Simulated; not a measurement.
# PbGeS3Li2, PBEsol with spin-orbit coupling: a self-consistent calculation at fixed positions

Program: an electronic-structure code (development build), plane waves with its own PAW datasets. The cell is a crystal's, with a point defect. It was generated, and needn't be a real material.

## Input

Lengths are in Å, energies in eV and positions fractional. Keys for the starting density, mixing and convergence are left out.

```yaml
crystal:
  lattice:
    - [-3.363637, 3.319908, 3.951867]
    - [3.334589, -3.31809, 3.925925]
    - [3.37948, 3.333933, -3.950339]
  atoms:
    - { symbol: Pb, position: [0.029516, 0.016248, 0.045176] }
    - { symbol: Ge, position: [0.520432, 0.494701, 0.001113] }
    - { symbol: S, position: [0.469926, 0.485603, 0.615852] }
    - { symbol: S, position: [0.864496, 0.898407, 0.415072] }
    - { symbol: S, position: [0.134039, 0.545874, 0.019782] }
    - { symbol: Li, position: [0.718355, 0.252493, 0.507135] }
    - { symbol: Li, position: [0.244906, 0.732738, 0.506693] }
kpoints:
  mp_grid: { grid: [4, 4, 4], shift: [0.0, 0.5, 0.5] }
magnetization:
  noncollinear: true
  spin_orbit: true
scf:
  occupations: { method: methfessel_paxton, width: 0.0445 }
hamiltonian:
  pseudopotentials: { kind: paw_fr }
  xc: pbesol
basis:
  ecutwfc: 420
```

## Result

- Free energy: -19110.9601 eV per cell, -2730.1372 eV per atom (its zero depends on the PAW datasets)
- Energy extrapolated to zero smearing: -19110.9601 eV per cell
- Valence electrons: 52
- k-points at the start of the run: 32
- Spin: spinor wavefunctions, with every site's spin moment under 0.01 μB

Electrons near each atom are the smooth valence density's integral over a sphere (radii in Å: Pb 1.40, Ge 1.40, S 1.32, Li 1.40). The spheres may overlap, only waves up to 11 Å⁻¹ are summed, and the values aren't ionic charges.

| Atom | Electrons |
|---|---|
| Pb 1 | 11.80 |
| Ge 2 | 12.87 |
| S 3 | 5.35 |
| S 4 | 5.23 |
| S 5 | 5.20 |
| Li 6 | 2.65 |
| Li 7 | 2.67 |

Long-wave Fourier components of the smooth valence density, as its integral over the cell times exp(-iG·r), in electrons:

| h k l | d, Å | Re | Im |
|---|---|---|---|
| 1 0 -1 | 5.128 | 1.24 | 1.73 |
| 0 1 0 | 5.091 | -6.84 | 2.08 |
| 1 0 0 | 5.084 | 0.02 | -1.34 |
| 0 1 -1 | 5.082 | -7.09 | 5.06 |
| 0 0 1 | 4.737 | 14.5 | -2.68 |
| 1 -1 0 | 4.715 | 22.4 | 0.61 |
| 1 1 -1 | 3.939 | 9.88 | -4.83 |
| 1 -1 -1 | 3.357 | 13.9 | 0.33 |
| 1 -1 1 | 3.327 | 14.2 | -3.02 |
| 1 1 -2 | 3.036 | 20.8 | 8.17 |
| 2 0 -1 | 3.031 | 18.3 | -9.62 |
| 1 1 0 | 3.022 | 22.2 | 3.49 |
| 0 2 -1 | 3.015 | 19.3 | -3.11 |
| 1 0 -2 | 2.812 | 1.15 | -0.59 |

This state isn't known to be the ground state.
